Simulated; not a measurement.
# P2Zn2K2, PBE: a self-consistent calculation at fixed positions

Program: an electronic-structure code (development build), plane waves with its own PAW datasets. The cell matches entry 7221374 of the Crystallography Open Database, at 0.981 times its volume per atom.

## Input

Lengths are in Å, energies in eV and positions fractional. Keys for the starting density, mixing and convergence are left out.

```yaml
crystal:
  lattice:
    - [2.031608, 3.518844, 0.0]
    - [-2.031608, 3.518844, 0.0]
    - [0.0, 0.0, 10.073596]
  atoms:
    - { symbol: P, position: [0.3333, 0.3334, 0.25] }
    - { symbol: P, position: [0.6666, 0.6667, 0.75] }
    - { symbol: Zn, position: [0.3333, 0.3334, 0.75] }
    - { symbol: Zn, position: [0.6666, 0.6667, 0.25] }
    - { symbol: K, position: [0.0, 0.0, 0.0] }
    - { symbol: K, position: [0.0, 0.0, 0.5] }
kpoints:
  mp_grid: { grid: [5, 5, 2], shift: [0.0, 0.0, 0.5] }
magnetization:
  spin_polarized: false
scf:
  occupations: { method: fermi_dirac }
  lower_state_search: "off"
hamiltonian:
  pseudopotentials: { kind: paw }
  xc: pbe
basis:
  ecutwfc: 420
```

## Result

- Free energy: -11227.7919 eV per cell, -1871.2987 eV per atom (its zero depends on the PAW datasets)
- Energy extrapolated to zero smearing: -11227.7917 eV per cell
- Valence electrons: 52
- k-points at the start of the run: 9
- Spin: not polarised

Electrons near each atom are the smooth valence density's integral over a sphere (radii in Å: P 1.39, Zn 1.40, K 1.40). The spheres may overlap, only waves up to 11 Å⁻¹ are summed, and the values aren't ionic charges.

| Atom | Electrons |
|---|---|
| P 1 | 4.55 |
| P 2 | 4.55 |
| Zn 3 | 11.43 |
| Zn 4 | 11.43 |
| K 5 | 7.84 |
| K 6 | 7.84 |

Long-wave Fourier components of the smooth valence density, as its integral over the cell times exp(-iG·r), in electrons:

| h k l | d, Å | Re | Im |
|---|---|---|---|
| 0 0 2 | 5.037 | -14.1 | 0.00 |
| 0 1 0 | 3.519 | -0.09 | 0.00 |
| 1 0 0 | 3.519 | -0.09 | 0.00 |
| 1 1 0 | 3.519 | -0.08 | 0.00 |
| 0 1 1 | 3.322 | 11.4 | 0.00 |
| 0 1 -1 | 3.322 | -11.4 | 0.00 |
| 1 0 1 | 3.322 | 11.4 | 0.00 |
| 1 0 -1 | 3.322 | -11.4 | 0.00 |
| 1 1 1 | 3.322 | -11.4 | 0.00 |
| 1 1 -1 | 3.322 | 11.4 | 0.00 |
| 0 1 2 | 2.885 | 19.6 | 0.00 |
| 0 1 -2 | 2.885 | 19.6 | 0.00 |
| 1 0 2 | 2.885 | 19.6 | 0.00 |
| 1 0 -2 | 2.885 | 19.6 | 0.00 |

This state isn't known to be the ground state.
